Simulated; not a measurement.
# AuP, a composed functional: a self-consistent calculation at fixed positions

Program: an electronic-structure code (development build), plane waves with its own PAW datasets. The system is an isolated atom, molecule or cluster in a periodic box.

## Input

Lengths are in Å, energies in eV and positions fractional. Keys for the starting density, mixing and convergence are left out.

```yaml
crystal:
  lattice:
    - [11.813957, 0.0, 0.0]
    - [0.0, 12.820714, 0.0]
    - [0.0, 0.0, 12.467455]
  atoms:
    - { symbol: Au, position: [0.491213924, 0.567444838, 0.545984514], spin: 1.0 }
    - { symbol: P, position: [0.508786076, 0.432555162, 0.454015486] }
kpoints:
  mp_grid: { grid: [1, 1, 1], shift: [0.0, 0.0, 0.0] }
magnetization:
  spin_polarized: true
scf:
  occupations: { method: fermi_dirac }
hamiltonian:
  pseudopotentials: { kind: paw }
  xc: { exchange: rpbe, correlation: lda }
basis:
  ecutwfc: 420
total_charge: 1
```

## Result

- Free energy: -14021.9738 eV per cell, -7010.9869 eV per atom (its zero depends on the PAW datasets)
- Energy extrapolated to zero smearing: -14021.9044 eV per cell
- Valence electrons: 23
- k-points at the start of the run: 1
- Spin: collinear
- Total spin moment of the cell: about 1.0 μB

Electrons near each atom are the smooth valence density's integral over a sphere (radii in Å: Au 1.40, P 1.39). The spheres may overlap, only waves up to 11 Å⁻¹ are summed, and the values aren't ionic charges. The spin moments are the program's own, from other spheres that don't overlap.

| Atom | Electrons | Spin moment, μB |
|---|---|---|
| Au 1 | 17.78 | 0.06 |
| P 2 | 4.22 | 0.35 |

Long-wave Fourier components of the smooth valence density, as its integral over the cell times exp(-iG·r), in electrons:

| h k l | d, Å | Re | Im |
|---|---|---|---|
| 0 1 0 | 12.821 | -20.4 | 5.60 |
| 0 0 1 | 12.467 | -21.3 | 3.87 |
| 1 0 0 | 11.814 | -22.1 | -0.75 |
| 0 1 1 | 8.938 | 16.5 | -8.80 |
| 0 1 -1 | 8.938 | 21.3 | -1.78 |
| 1 1 0 | 8.688 | 20.0 | -4.79 |
| 1 -1 0 | 8.688 | 19.1 | 6.14 |
| 1 0 1 | 8.575 | 20.8 | -3.07 |
| 1 0 -1 | 8.575 | 20.2 | 4.48 |
| 1 1 1 | 7.128 | -16.6 | 8.01 |
| 1 1 -1 | 7.128 | -20.6 | 1.03 |
| 1 -1 1 | 7.128 | -20.3 | -2.45 |
| 1 -1 -1 | 7.128 | -15.1 | -9.14 |
| 0 2 0 | 6.410 | 13.6 | -9.74 |

This state isn't known to be the ground state.
